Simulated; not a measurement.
# BaAlGeH, a composed functional: a self-consistent calculation at fixed positions

Program: an electronic-structure code (development build), plane waves with its own PAW datasets. The cell is strained, with displaced atoms. It was generated, and needn't be a real material.

## Input

Lengths are in Å, energies in eV and positions fractional. Keys for the starting density, mixing and convergence are left out.

```yaml
crystal:
  lattice:
    - [2.25397, 3.859125, 0.001266]
    - [-2.238635, 3.850271, -0.000851]
    - [0.002542, 0.000287, 5.345245]
  atoms:
    - { symbol: Ba, position: [0.006949, 0.034392, 0.981565] }
    - { symbol: Al, position: [0.638745, 0.670352, 0.543954] }
    - { symbol: Ge, position: [0.344089, 0.296962, 0.462622] }
    - { symbol: H, position: [0.654902, 0.658652, 0.886304] }
kpoints:
  mp_grid: { grid: [3, 3, 2], shift: [0, 0, 0] }
magnetization:
  spin_polarized: false
scf:
  occupations: { method: fermi_dirac }
hamiltonian:
  pseudopotentials: { kind: paw }
  xc:
    exchange: pbe
    correlation: pbe
    exx: { coeff: 0.311, omega: 0.139 }
basis:
  ecutwfc: 420
```

## Result

The hybrid ran on the mesh above. Its free energy and density were then corrected to a 5×5×4 mesh, by adding the change that a PBE run showed between the two meshes.

- Free energy: -10807.6557 eV per cell, -2701.9139 eV per atom (its zero depends on the PAW datasets)
- Valence electrons: 28
- k-points at the start of the run: 10
- Spin: not polarised

Electrons near each atom are the smooth valence density's integral over a sphere (radii in Å: Ba 1.40, Al 1.40, Ge 1.40, H 0.66). The spheres may overlap, only waves up to 11 Å⁻¹ are summed, and the values aren't ionic charges.

| Atom | Electrons |
|---|---|
| Ba 1 | 7.36 |
| Al 2 | 2.03 |
| Ge 3 | 12.95 |
| H 4 | 0.68 |

Long-wave Fourier components of the smooth valence density, as its integral over the cell times exp(-iG·r), in electrons:

| h k l | d, Å | Re | Im |
|---|---|---|---|
| 0 0 1 | 5.345 | -6.26 | -0.99 |
| 1 0 0 | 3.888 | -2.39 | -7.93 |
| 0 1 0 | 3.875 | 0.64 | -10.1 |
| 1 1 0 | 3.855 | -2.96 | 5.56 |
| 1 0 1 | 3.146 | 6.60 | 9.29 |
| 1 0 -1 | 3.143 | 11.5 | 6.64 |
| 0 1 -1 | 3.138 | 9.04 | 7.78 |
| 0 1 1 | 3.136 | 3.61 | 9.23 |
| 1 1 1 | 3.127 | 12.2 | -6.84 |
| 1 1 -1 | 3.126 | 7.05 | -10.1 |
| 0 0 2 | 2.673 | 10.8 | 5.22 |
| 1 -1 0 | 2.246 | 9.68 | -2.03 |
| 2 1 0 | 2.235 | 9.87 | 0.37 |
| 1 2 0 | 2.227 | 9.12 | 2.36 |

This state isn't known to be the ground state.
